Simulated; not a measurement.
# La2Au2Ge2GaHf2, PBE: a self-consistent calculation at fixed positions

Program: an electronic-structure code (development build), plane waves with its own PAW datasets. The cell is a stack of two films. It was generated, and needn't be a real material.

## Input

Lengths are in Å, energies in eV and positions fractional. Keys for the starting density, mixing and convergence are left out.

```yaml
crystal:
  lattice:
    - [4.654044, -0.016543, -0.003552]
    - [-2.312693, -4.021076, 0.019658]
    - [-0.009516, -0.055316, 12.47967]
  atoms:
    - { symbol: La, position: [0.741089, 0.483905, 0.405594] }
    - { symbol: La, position: [0.767622, 0.467178, 0.081673] }
    - { symbol: Au, position: [0.388388, 0.808379, 0.521728] }
    - { symbol: Au, position: [0.072861, 0.151503, 0.23041] }
    - { symbol: Ge, position: [0.441928, 0.829529, 0.229576] }
    - { symbol: Ge, position: [0.053376, 0.126201, 0.541623] }
    - { symbol: Ga, position: [0.304784, 0.601869, 0.804961] }
    - { symbol: Hf, position: [0.996795, 0.97427, 0.878188] }
    - { symbol: Hf, position: [0.684025, 0.304529, 0.703708] }
kpoints:
  mp_grid: { grid: [5, 5, 2], shift: [0.5, 0.0, 0.0] }
magnetization:
  spin_polarized: false
scf:
  occupations: { method: fermi_dirac }
  lower_state_search: "off"
hamiltonian:
  pseudopotentials: { kind: paw }
  xc: pbe
basis:
  ecutwfc: 420
```

## Result

- Free energy: -82616.9715 eV per cell, -9179.6635 eV per atom (its zero depends on the PAW datasets)
- Energy extrapolated to zero smearing: -82616.8471 eV per cell
- Valence electrons: 153
- k-points at the start of the run: 26
- Spin: not polarised

Electrons near each atom are the smooth valence density's integral over a sphere (radii in Å: La 1.40, Au 1.40, Ge 1.40, Ga 1.40, Hf 1.40). The spheres may overlap, only waves up to 11 Å⁻¹ are summed, and the values aren't ionic charges.

| Atom | Electrons |
|---|---|
| La 1 | 8.21 |
| La 2 | 8.16 |
| Au 3 | 17.95 |
| Au 4 | 17.89 |
| Ge 5 | 12.93 |
| Ge 6 | 12.92 |
| Ga 7 | 12.13 |
| Hf 8 | 23.77 |
| Hf 9 | 23.66 |

Long-wave Fourier components of the smooth valence density, as its integral over the cell times exp(-iG·r), in electrons:

| h k l | d, Å | Re | Im |
|---|---|---|---|
| 0 0 1 | 12.479 | -11.7 | 17.1 |
| 0 0 2 | 6.240 | -21.5 | 0.48 |
| 0 0 3 | 4.160 | -36.6 | 22.3 |
| 1 0 0 | 4.043 | 11.0 | -2.33 |
| 0 1 0 | 4.029 | 19.8 | -7.83 |
| 1 -1 0 | 4.018 | 1.73 | 7.65 |
| 1 0 1 | 3.849 | 6.50 | 4.83 |
| 0 1 1 | 3.844 | 9.89 | -1.66 |
| 1 0 -1 | 3.842 | 27.6 | 1.49 |
| 1 -1 -1 | 3.831 | 7.59 | 0.68 |
| 0 1 -1 | 3.824 | -5.14 | 8.96 |
| 1 -1 1 | 3.818 | 30.4 | -9.43 |
| 0 1 2 | 3.399 | -11.1 | 24.8 |
| 1 0 2 | 3.398 | 14.8 | 12.5 |

This state isn't known to be the ground state.
